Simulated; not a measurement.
# In2Se4Tl2, r2SCAN: a self-consistent calculation at fixed positions

Program: an electronic-structure code (development build), plane waves with its own PAW datasets. The cell is strained, with displaced atoms. It was generated, and needn't be a real material.

## Input

Lengths are in Å, energies in eV and positions fractional. Keys for the starting density, mixing and convergence are left out.

```yaml
crystal:
  lattice:
    - [-4.047296, 4.086224, 3.502969]
    - [3.979381, -3.958142, 3.271662]
    - [4.08505, 3.995896, -3.351812]
  atoms:
    - { symbol: In, position: [0.764157, 0.283999, 0.510482] }
    - { symbol: In, position: [0.283058, 0.762305, 0.511304] }
    - { symbol: Se, position: [0.674042, 0.167323, 0.816789] }
    - { symbol: Se, position: [0.170186, 0.32203, 0.48808] }
    - { symbol: Se, position: [0.351855, 0.816684, 0.145345] }
    - { symbol: Se, position: [0.85215, 0.706161, 0.519812] }
    - { symbol: Tl, position: [0.22261, 0.221557, 0.983799] }
    - { symbol: Tl, position: [0.743363, 0.780066, 0.999113] }
kpoints:
  mp_grid: { grid: [4, 4, 3], shift: [0.0, 0.0, 0.0] }
magnetization:
  spin_polarized: false
scf:
  occupations: { method: gaussian, width: 0.0305 }
  lower_state_search: "off"
hamiltonian:
  pseudopotentials: { kind: paw }
  xc: r2scan
basis:
  ecutwfc: 500
```

## Result

- Free energy: -56058.1076 eV per cell, -7007.2635 eV per atom (its zero depends on the PAW datasets)
- Energy extrapolated to zero smearing: -56058.1076 eV per cell
- Valence electrons: 116
- k-points at the start of the run: 26
- Spin: not polarised

Electrons near each atom are the smooth valence density's integral over a sphere (radii in Å: In 1.40, Se 1.40, Tl 1.40). The spheres may overlap, only waves up to 11 Å⁻¹ are summed, and the values aren't ionic charges.

| Atom | Electrons |
|---|---|
| In 1 | 11.53 |
| In 2 | 11.52 |
| Se 3 | 15.20 |
| Se 4 | 15.06 |
| Se 5 | 15.01 |
| Se 6 | 15.04 |
| Tl 7 | 11.17 |
| Tl 8 | 11.18 |

Long-wave Fourier components of the smooth valence density, as the integral over the cell of the density times exp(-iG·r), in electrons:

| h k l | d, Å | Re | Im |
|---|---|---|---|
| 0 0 1 | 5.735 | -14.2 | 5.00 |
| 1 -1 0 | 5.678 | -11.7 | 6.41 |
| 1 0 0 | 5.288 | 0.42 | 0.45 |
| 1 0 -1 | 5.237 | 1.34 | -2.08 |
| 0 1 0 | 5.134 | 4.98 | 1.74 |
| 0 1 -1 | 5.095 | 1.80 | -0.03 |
| 1 -1 1 | 4.039 | 11.7 | 1.81 |
| 1 -1 -1 | 4.032 | 4.17 | 5.13 |
| 1 1 -1 | 3.385 | 15.3 | -3.69 |
| 2 -1 0 | 3.234 | 38.5 | -4.76 |
| 1 0 1 | 3.229 | -34.4 | 0.54 |
| 2 -1 -1 | 3.220 | -35.0 | 3.39 |
| 1 0 -2 | 3.195 | 28.6 | -7.31 |
| 0 1 1 | 3.192 | 32.7 | 3.12 |

This state isn't known to be the ground state.
